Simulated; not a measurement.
# Si4Ru4La2, PBE: a self-consistent calculation at fixed positions

Program: an electronic-structure code (development build), plane waves with its own PAW datasets. The cell is a known structure type with other elements put in, then strained and with its atoms displaced. It was generated, and needn't be a real material.

## Input

Lengths are in Å, energies in eV and positions fractional. Keys for the starting density, mixing and convergence are left out.

```yaml
crystal:
  lattice:
    - [0.013285, 4.179487, -0.005679]
    - [4.242769, 0.013575, 0.001234]
    - [2.124963, 2.110941, -10.63591]
  atoms:
    - { symbol: Si, position: [0.632676, 0.355268, 0.284677] }
    - { symbol: Si, position: [0.379183, 0.655613, 0.72531] }
    - { symbol: Ru, position: [0.959189, 0.733185, 0.581745] }
    - { symbol: Ru, position: [0.045445, 0.285037, 0.429526] }
    - { symbol: Ru, position: [0.479846, 0.209579, 0.567572] }
    - { symbol: Ru, position: [0.538195, 0.797113, 0.433188] }
    - { symbol: La, position: [0.182627, 0.918102, 0.166165] }
    - { symbol: La, position: [0.820833, 0.075341, 0.830304] }
    - { symbol: Si, position: [0.703632, 0.465701, 0.065105] }
    - { symbol: Si, position: [0.276779, 0.542848, 0.930247] }
kpoints:
  mp_grid: { grid: [5, 4, 2], shift: [0.5, 0.5, 0.0] }
magnetization:
  spin_polarized: false
scf:
  occupations: { method: fermi_dirac }
  lower_state_search: "off"
hamiltonian:
  pseudopotentials: { kind: paw }
  xc: pbe
basis:
  ecutwfc: 420
```

## Result

- Free energy: -38562.4854 eV per cell, -3856.2485 eV per atom (its zero depends on the PAW datasets)
- Energy extrapolated to zero smearing: -38562.3596 eV per cell
- Valence electrons: 102
- k-points at the start of the run: 20
- Spin: not polarised

Electrons near each atom are the smooth valence density's integral over a sphere (radii in Å: Si 1.40, Ru 1.40, La 1.40). The spheres may overlap, only waves up to 11 Å⁻¹ are summed, and the values aren't ionic charges.

| Atom | Electrons |
|---|---|
| Si 1 | 3.51 |
| Si 2 | 3.63 |
| Ru 3 | 15.16 |
| Ru 4 | 15.18 |
| Ru 5 | 15.24 |
| Ru 6 | 15.20 |
| La 7 | 8.24 |
| La 8 | 8.26 |
| Si 9 | 3.46 |
| Si 10 | 3.57 |

Long-wave Fourier components of the smooth valence density, as its integral over the cell times exp(-iG·r), in electrons:

| h k l | d, Å | Re | Im |
|---|---|---|---|
| 0 0 1 | 10.634 | -40.0 | 1.28 |
| 0 0 2 | 5.317 | 24.0 | -0.93 |
| 0 1 0 | 4.161 | 7.21 | 0.54 |
| 0 1 1 | 4.160 | -0.33 | 1.18 |
| 1 0 1 | 4.103 | -3.24 | -0.37 |
| 1 0 0 | 4.099 | 1.01 | 1.00 |
| 0 1 -1 | 3.642 | -0.35 | 0.08 |
| 0 1 2 | 3.640 | 3.33 | -2.04 |
| 1 0 2 | 3.605 | -7.56 | -0.46 |
| 1 0 -1 | 3.596 | 8.46 | -1.65 |
| 0 0 3 | 3.545 | -17.1 | -0.12 |
| 0 1 -2 | 3.005 | -7.18 | -0.44 |
| 0 1 3 | 3.003 | -9.29 | 2.03 |
| 1 1 1 | 2.987 | -1.13 | 0.07 |

This state isn't known to be the ground state.
